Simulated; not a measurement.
# Se3Bi6O6, PBE: a self-consistent calculation at fixed positions

Program: an electronic-structure code (development build), plane waves with its own PAW datasets. The cell is a slab in vacuum. It was generated, and needn't be a real material.

## Input

Lengths are in Å, energies in eV and positions fractional. Keys for the starting density, mixing and convergence are left out.

```yaml
crystal:
  lattice:
    - [3.898944, 0.0, 0.0]
    - [-0.029921, -3.906645, 0.0]
    - [0.0, 0.0, 32.71508497]
  atoms:
    - { symbol: Se, position: [0.246782, 0.259186, 0.31249986] }
    - { symbol: Se, position: [0.740836, 0.752733, 0.49711472] }
    - { symbol: Se, position: [0.237257, 0.244176, 0.68229103] }
    - { symbol: Bi, position: [0.729376, 0.743655, 0.36435557] }
    - { symbol: Bi, position: [0.243881, 0.23361, 0.55552005] }
    - { symbol: Bi, position: [0.716857, 0.791286, 0.74018102] }
    - { symbol: Bi, position: [0.74723, 0.749013, 0.25981898] }
    - { symbol: Bi, position: [0.261116, 0.253471, 0.44121405] }
    - { symbol: Bi, position: [0.744841, 0.745484, 0.62890389] }
    - { symbol: O, position: [0.263386, 0.754511, 0.31068772] }
    - { symbol: O, position: [0.725898, 0.244097, 0.49853532] }
    - { symbol: O, position: [0.250734, 0.768921, 0.68401499] }
    - { symbol: O, position: [0.742151, 0.235947, 0.3131956] }
    - { symbol: O, position: [0.25285, 0.744891, 0.49632838] }
    - { symbol: O, position: [0.73185, 0.263966, 0.68465491] }
kpoints:
  mp_grid: { grid: [5, 5, 1], shift: [0.5, 0.5, 0.0] }
magnetization:
  spin_polarized: false
scf:
  occupations: { method: fermi_dirac }
  lower_state_search: "off"
hamiltonian:
  pseudopotentials: { kind: paw }
  xc: pbe
efield:
  axis: 3
  dipole_correction: true
basis:
  ecutwfc: 420
```

## Result

- Free energy: -94172.3439 eV per cell, -6278.1563 eV per atom (its zero depends on the PAW datasets)
- Energy extrapolated to zero smearing: -94172.1823 eV per cell
- Valence electrons: 174
- k-points at the start of the run: 13
- Spin: not polarised

Electrons near each atom are the smooth valence density's integral over a sphere (radii in Å: Se 1.40, Bi 1.40, O 0.95). The spheres may overlap, only waves up to 11 Å⁻¹ are summed, and the values aren't ionic charges.

| Atom | Electrons |
|---|---|
| Se 1 | 15.65 |
| Se 2 | 15.63 |
| Se 3 | 15.67 |
| Bi 4 | 12.66 |
| Bi 5 | 12.60 |
| Bi 6 | 12.60 |
| Bi 7 | 12.65 |
| Bi 8 | 12.60 |
| Bi 9 | 12.63 |
| O 10 | 5.72 |
| O 11 | 5.69 |
| O 12 | 5.70 |
| O 13 | 5.72 |
| O 14 | 5.70 |
| O 15 | 5.69 |

Long-wave Fourier components of the smooth valence density, as its integral over the cell times exp(-iG·r), in electrons:

| h k l | d, Å | Re | Im |
|---|---|---|---|
| 0 0 1 | 32.715 | -99.7 | -1.51 |
| 0 0 2 | 16.358 | -20.1 | 0.19 |
| 0 0 3 | 10.905 | 38.0 | 1.79 |
| 0 0 4 | 8.179 | 27.1 | -0.41 |
| 0 0 5 | 6.543 | -60.1 | -3.77 |
| 0 0 6 | 5.452 | 32.8 | 5.76 |
| 0 0 7 | 4.674 | -1.79 | -3.09 |
| 0 0 8 | 4.089 | -4.91 | -0.41 |
| 0 1 0 | 3.907 | 3.27 | 6.92 |
| 1 0 0 | 3.899 | -5.67 | 6.86 |
| 0 1 1 | 3.879 | -0.23 | 5.09 |
| 0 1 -1 | 3.879 | -1.48 | -2.34 |
| 1 0 1 | 3.871 | 3.24 | 1.44 |
| 1 0 -1 | 3.871 | 2.74 | 1.38 |

This state isn't known to be the ground state.
